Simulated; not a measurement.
# Ti2N2Br2, PBE0: a self-consistent calculation at fixed positions

Program: an electronic-structure code (development build), plane waves with its own PAW datasets. The cell is strained, with displaced atoms. It was generated, and needn't be a real material.

## Input

Lengths are in Å, energies in eV and positions fractional. Keys for the starting density, mixing and convergence are left out.

```yaml
crystal:
  lattice:
    - [3.83943, 0.003051, 0.000542]
    - [0.002602, 3.27033, 0.002707]
    - [0.00115, 0.006736, 8.153935]
  atoms:
    - { symbol: Ti, position: [0.978513, 0.512222, 0.078385], spin: 1.0 }
    - { symbol: Ti, position: [0.513567, 0.983096, 0.916966], spin: 1.0 }
    - { symbol: "N", position: [0.98549, 0.989686, 0.936762] }
    - { symbol: "N", position: [0.496375, 0.489353, 0.029401] }
    - { symbol: Br, position: [0.985776, 0.997177, 0.316941] }
    - { symbol: Br, position: [0.526179, 0.527204, 0.663122] }
kpoints:
  mp_grid: { grid: [3, 3, 1], shift: [0, 0, 0] }
magnetization:
  spin_polarized: true
scf:
  occupations: { method: fermi_dirac }
hamiltonian:
  pseudopotentials: { kind: paw }
  xc: pbe0
basis:
  ecutwfc: 420
```

## Result

The hybrid ran on the mesh above. Its free energy and density were then corrected to a 5×6×3 mesh, by adding the change that a PBE run showed between the two meshes.

- Free energy: -11344.4701 eV per cell, -1890.7450 eV per atom (its zero depends on the PAW datasets)
- Valence electrons: 48
- k-points at the start of the run: 5
- Spin: collinear, with every site's spin moment under 0.01 μB

Electrons near each atom are the smooth valence density's integral over a sphere (radii in Å: Ti 1.40, N 1.02, Br 1.40). The spheres may overlap, only waves up to 11 Å⁻¹ are summed, and the values aren't ionic charges.

| Atom | Electrons |
|---|---|
| Ti 1 | 11.78 |
| Ti 2 | 12.23 |
| N 3 | 5.15 |
| N 4 | 5.25 |
| Br 5 | 6.17 |
| Br 6 | 6.15 |

Long-wave Fourier components of the smooth valence density, as the integral over the cell of the density times exp(-iG·r), in electrons:

| h k l | d, Å | Re | Im |
|---|---|---|---|
| 0 0 1 | 8.154 | 22.4 | 0.96 |
| 0 0 2 | 4.077 | 11.0 | 1.05 |
| 1 0 0 | 3.839 | -0.07 | 3.21 |
| 1 0 1 | 3.474 | -0.01 | -10.4 |
| 1 0 -1 | 3.473 | 0.41 | 13.2 |
| 0 1 0 | 3.270 | 0.02 | 2.06 |
| 0 1 1 | 3.037 | -0.66 | 4.64 |
| 0 1 -1 | 3.034 | 0.63 | -2.90 |
| 1 0 2 | 2.796 | -0.81 | -3.38 |
| 1 0 -2 | 2.795 | -1.19 | 4.63 |
| 0 0 3 | 2.718 | 9.29 | 2.23 |
| 0 1 2 | 2.553 | -1.57 | 17.3 |
| 0 1 -2 | 2.549 | -1.31 | -16.5 |
| 1 1 0 | 2.492 | -2.72 | -0.16 |

This state isn't known to be the ground state. A hybrid can settle in a wrong state on a partly filled d or f shell, so these values are doubtful.
